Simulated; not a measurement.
# PbTiO3, HSE06: a self-consistent calculation at fixed positions

Program: an electronic-structure code (development build), plane waves with its own PAW datasets. The cell is strained, with displaced atoms. It was generated, and needn't be a real material.

## Input

Lengths are in Å, energies in eV and positions fractional. Keys for the starting density, mixing and convergence are left out.

```yaml
crystal:
  lattice:
    - [4.088374, -0.012328, -0.016415]
    - [-0.012328, 4.001841, -0.024626]
    - [-0.016415, -0.024626, 3.915907]
  atoms:
    - { symbol: Pb, position: [0.001416, 0.992824, 0.003347] }
    - { symbol: Ti, position: [0.496617, 0.494726, 0.502511], spin: 1.0 }
    - { symbol: O, position: [0.992887, 0.493281, 0.491767] }
    - { symbol: O, position: [0.495861, 0.006746, 0.507991] }
    - { symbol: O, position: [0.502606, 0.514798, 0.004637] }
kpoints:
  mp_grid: { grid: [3, 3, 3], shift: [0, 0, 0] }
magnetization:
  spin_polarized: true
scf:
  occupations: { method: fermi_dirac }
hamiltonian:
  pseudopotentials: { kind: paw }
  xc: hse06
basis:
  ecutwfc: 420
```

## Result

The hybrid ran on the mesh above. Its free energy and density were then corrected to a 5×5×5 mesh, by adding the change that a PBE run showed between the two meshes.

- Free energy: -16114.6046 eV per cell, -3222.9209 eV per atom (its zero depends on the PAW datasets)
- Valence electrons: 44
- k-points at the start of the run: 14
- Spin: collinear, with every site's spin moment under 0.01 μB

Electrons near each atom are the smooth valence density's integral over a sphere (radii in Å: Pb 1.40, Ti 1.40, O 0.95). The spheres may overlap, only waves up to 11 Å⁻¹ are summed, and the values aren't ionic charges.

| Atom | Electrons |
|---|---|
| Pb 1 | 11.72 |
| Ti 2 | 11.57 |
| O 3 | 5.69 |
| O 4 | 5.71 |
| O 5 | 5.74 |

Long-wave Fourier components of the smooth valence density, as the integral over the cell of the density times exp(-iG·r), in electrons:

| h k l | d, Å | Re | Im |
|---|---|---|---|
| 1 0 0 | 4.088 | -4.32 | -0.08 |
| 0 1 0 | 4.002 | -4.30 | 0.17 |
| 0 0 1 | 3.916 | -4.30 | -0.22 |
| 1 -1 0 | 2.869 | 9.49 | -0.45 |
| 1 1 0 | 2.851 | 9.42 | -0.16 |
| 1 0 -1 | 2.840 | 9.38 | 0.64 |
| 0 1 -1 | 2.816 | 9.30 | 0.99 |
| 1 0 1 | 2.816 | 9.34 | -0.50 |
| 0 1 1 | 2.781 | 9.22 | 1.62 |
| 1 1 -1 | 2.321 | 10.8 | -0.13 |
| 1 -1 1 | 2.317 | 10.8 | 0.20 |
| 1 -1 -1 | 2.311 | 10.7 | 0.45 |
| 1 1 1 | 2.289 | 10.6 | -0.38 |
| 2 0 0 | 2.044 | 18.7 | 0.47 |

This state isn't known to be the ground state. A hybrid can settle in a wrong state on a partly filled d or f shell, so these values are doubtful.
